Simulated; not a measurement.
# Ag2S8Rb4Nb2, r2SCAN: a self-consistent calculation at fixed positions

Program: an electronic-structure code (development build), plane waves with its own PAW datasets. The cell is a slab in vacuum. It was generated, and needn't be a real material.

## Input

Lengths are in Å, energies in eV and positions fractional. Keys for the starting density, mixing and convergence are left out.

```yaml
crystal:
  lattice:
    - [7.475336, 0.0, 0.0]
    - [1.366718, -12.104249, 0.0]
    - [0.0, 0.0, 21.73746622]
  atoms:
    - { symbol: Ag, position: [0.63819, 0.726403, 0.46896531] }
    - { symbol: Ag, position: [0.075563, 0.192365, 0.5249957] }
    - { symbol: S, position: [0.842508, 0.079805, 0.56349773] }
    - { symbol: S, position: [0.322074, 0.104921, 0.47649491] }
    - { symbol: S, position: [0.41624, 0.345052, 0.3974369] }
    - { symbol: S, position: [0.962338, 0.337671, 0.45205239] }
    - { symbol: S, position: [0.859333, 0.842078, 0.43922381] }
    - { symbol: S, position: [0.375048, 0.806099, 0.52503478] }
    - { symbol: S, position: [0.285637, 0.556663, 0.60544502] }
    - { symbol: S, position: [0.710282, 0.580775, 0.5419192] }
    - { symbol: Rb, position: [0.728471, 0.10159, 0.39102994] }
    - { symbol: Rb, position: [0.555999, 0.332403, 0.54061257] }
    - { symbol: Rb, position: [0.95507, 0.817991, 0.60897007] }
    - { symbol: Rb, position: [0.151545, 0.58455, 0.45493023] }
    - { symbol: Nb, position: [0.493272, 0.676747, 0.5857202] }
    - { symbol: Nb, position: [0.21096, 0.248269, 0.4085518] }
kpoints:
  mp_grid: { grid: [3, 2, 1], shift: [0.5, 0.5, 0.0] }
magnetization:
  spin_polarized: false
scf:
  occupations: { method: fermi_dirac }
  lower_state_search: "off"
hamiltonian:
  pseudopotentials: { kind: paw }
  xc: r2scan
efield:
  axis: 3
  dipole_correction: true
  amplitude: 0.201
basis:
  ecutwfc: 500
```

## Result

- Free energy: -44701.0358 eV per cell, -2793.8147 eV per atom (its zero depends on the PAW datasets)
- Energy extrapolated to zero smearing: -44700.8146 eV per cell
- Valence electrons: 148
- k-points at the start of the run: 3
- Spin: not polarised

Electrons near each atom are the smooth valence density's integral over a sphere (radii in Å: Ag 1.40, S 1.32, Rb 1.40, Nb 1.40). The spheres may overlap, only waves up to 11 Å⁻¹ are summed, and the values aren't ionic charges.

| Atom | Electrons |
|---|---|
| Ag 1 | 18.21 |
| Ag 2 | 18.21 |
| S 3 | 5.10 |
| S 4 | 5.38 |
| S 5 | 5.62 |
| S 6 | 5.43 |
| S 7 | 5.15 |
| S 8 | 5.49 |
| S 9 | 5.32 |
| S 10 | 5.60 |
| Rb 11 | 7.44 |
| Rb 12 | 7.45 |
| Rb 13 | 7.44 |
| Rb 14 | 7.44 |
| Nb 15 | 11.80 |
| Nb 16 | 11.75 |

Long-wave Fourier components of the smooth valence density, as its integral over the cell times exp(-iG·r), in electrons:

| h k l | d, Å | Re | Im |
|---|---|---|---|
| 0 0 1 | 21.738 | -133 | -1.44 |
| 0 1 0 | 12.104 | -4.53 | -1.70 |
| 0 0 2 | 10.869 | 94.7 | 2.30 |
| 0 1 1 | 10.575 | -11.1 | -2.35 |
| 0 1 -1 | 10.575 | 19.3 | 5.01 |
| 0 1 2 | 8.087 | 18.5 | 4.52 |
| 0 1 -2 | 8.087 | -24.0 | -5.55 |
| 1 0 0 | 7.428 | -2.25 | -1.37 |
| 0 0 3 | 7.246 | -48.5 | -2.36 |
| 1 0 1 | 7.029 | 1.41 | 0.20 |
| 1 0 -1 | 7.029 | 2.22 | 1.33 |
| 1 1 0 | 6.674 | -8.22 | -16.6 |
| 1 1 1 | 6.380 | 14.3 | 35.3 |
| 1 1 -1 | 6.380 | 3.59 | 4.35 |

This state isn't known to be the ground state.
